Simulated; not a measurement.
# Sr3Sn6Ag6, a composed functional: a self-consistent calculation at fixed positions

Program: an electronic-structure code (development build), plane waves with its own PAW datasets. The cell is a slab in vacuum. It was generated, and needn't be a real material.

## Input

Lengths are in Å, energies in eV and positions fractional. Keys for the starting density, mixing and convergence are left out.

```yaml
crystal:
  lattice:
    - [6.776717, 0.0, 0.0]
    - [1.566227, -4.380712, 0.0]
    - [0.0, 0.0, 29.23646853]
  atoms:
    - { symbol: Sr, position: [0.011991, 0.91062, 0.29073279] }
    - { symbol: Sr, position: [0.293025, 0.697401, 0.45668352] }
    - { symbol: Sr, position: [0.567006, 0.743043, 0.59959985] }
    - { symbol: Sn, position: [0.434403, 0.221984, 0.34524981] }
    - { symbol: Sn, position: [0.676375, 0.213522, 0.51258894] }
    - { symbol: Sn, position: [0.941019, 0.053755, 0.65956533] }
    - { symbol: Sn, position: [0.951595, 0.552636, 0.38000816] }
    - { symbol: Sn, position: [0.255943, 0.326934, 0.54660327] }
    - { symbol: Sn, position: [0.514789, 0.240712, 0.68817074] }
    - { symbol: Ag, position: [0.760044, 0.032178, 0.41552475] }
    - { symbol: Ag, position: [0.062648, 0.894557, 0.56859004] }
    - { symbol: Ag, position: [0.270215, 0.863248, 0.70926721] }
    - { symbol: Ag, position: [0.638524, 0.714817, 0.34122612] }
    - { symbol: Ag, position: [0.858481, 0.599857, 0.49050097] }
    - { symbol: Ag, position: [0.096183, 0.524578, 0.63625579] }
kpoints:
  mp_grid: { grid: [3, 4, 1], shift: [0.5, 0.5, 0.0] }
magnetization:
  spin_polarized: false
scf:
  occupations: { method: gaussian, width: 0.0638 }
  lower_state_search: "off"
hamiltonian:
  pseudopotentials: { kind: paw }
  xc:
    exchange: { pbe: { weight: 1.0, kappa: 0.534, mu: 0.1733 } }
    correlation: pbe
efield:
  axis: 3
  dipole_correction: true
basis:
  ecutwfc: 420
```

## Result

- Free energy: -91705.9209 eV per cell, -6113.7281 eV per atom (its zero depends on the PAW datasets)
- Energy extrapolated to zero smearing: -91705.9173 eV per cell
- Valence electrons: 228
- k-points at the start of the run: 6
- Spin: not polarised

Electrons near each atom are the smooth valence density's integral over a sphere (radii in Å: Sr 1.40, Sn 1.40, Ag 1.40). The spheres may overlap, only waves up to 11 Å⁻¹ are summed, and the values aren't ionic charges.

| Atom | Electrons |
|---|---|
| Sr 1 | 7.95 |
| Sr 2 | 8.00 |
| Sr 3 | 8.02 |
| Sn 4 | 12.35 |
| Sn 5 | 12.34 |
| Sn 6 | 12.44 |
| Sn 7 | 12.55 |
| Sn 8 | 12.35 |
| Sn 9 | 12.18 |
| Ag 10 | 18.15 |
| Ag 11 | 18.19 |
| Ag 12 | 18.02 |
| Ag 13 | 18.46 |
| Ag 14 | 18.09 |
| Ag 15 | 18.24 |

Long-wave Fourier components of the smooth valence density, as its integral over the cell times exp(-iG·r), in electrons:

| h k l | d, Å | Re | Im |
|---|---|---|---|
| 0 0 1 | 29.236 | -158 | 16.2 |
| 0 0 2 | 14.618 | 21.3 | -10.9 |
| 0 0 3 | 9.745 | 51.5 | -4.67 |
| 0 0 4 | 7.309 | -25.5 | 3.24 |
| 1 0 0 | 6.381 | 20.8 | 8.38 |
| 1 0 1 | 6.234 | 18.1 | -4.34 |
| 1 0 -1 | 6.234 | -59.5 | -26.7 |
| 1 0 2 | 5.848 | -24.9 | 0.36 |
| 1 0 -2 | 5.848 | 60.9 | 45.1 |
| 0 0 5 | 5.847 | -25.9 | 16.9 |
| 1 0 3 | 5.338 | 12.0 | 8.73 |
| 1 0 -3 | 5.338 | -28.8 | -32.3 |
| 0 0 6 | 4.873 | 34.6 | -28.3 |
| 1 0 4 | 4.807 | -11.7 | -4.44 |

This state isn't known to be the ground state.
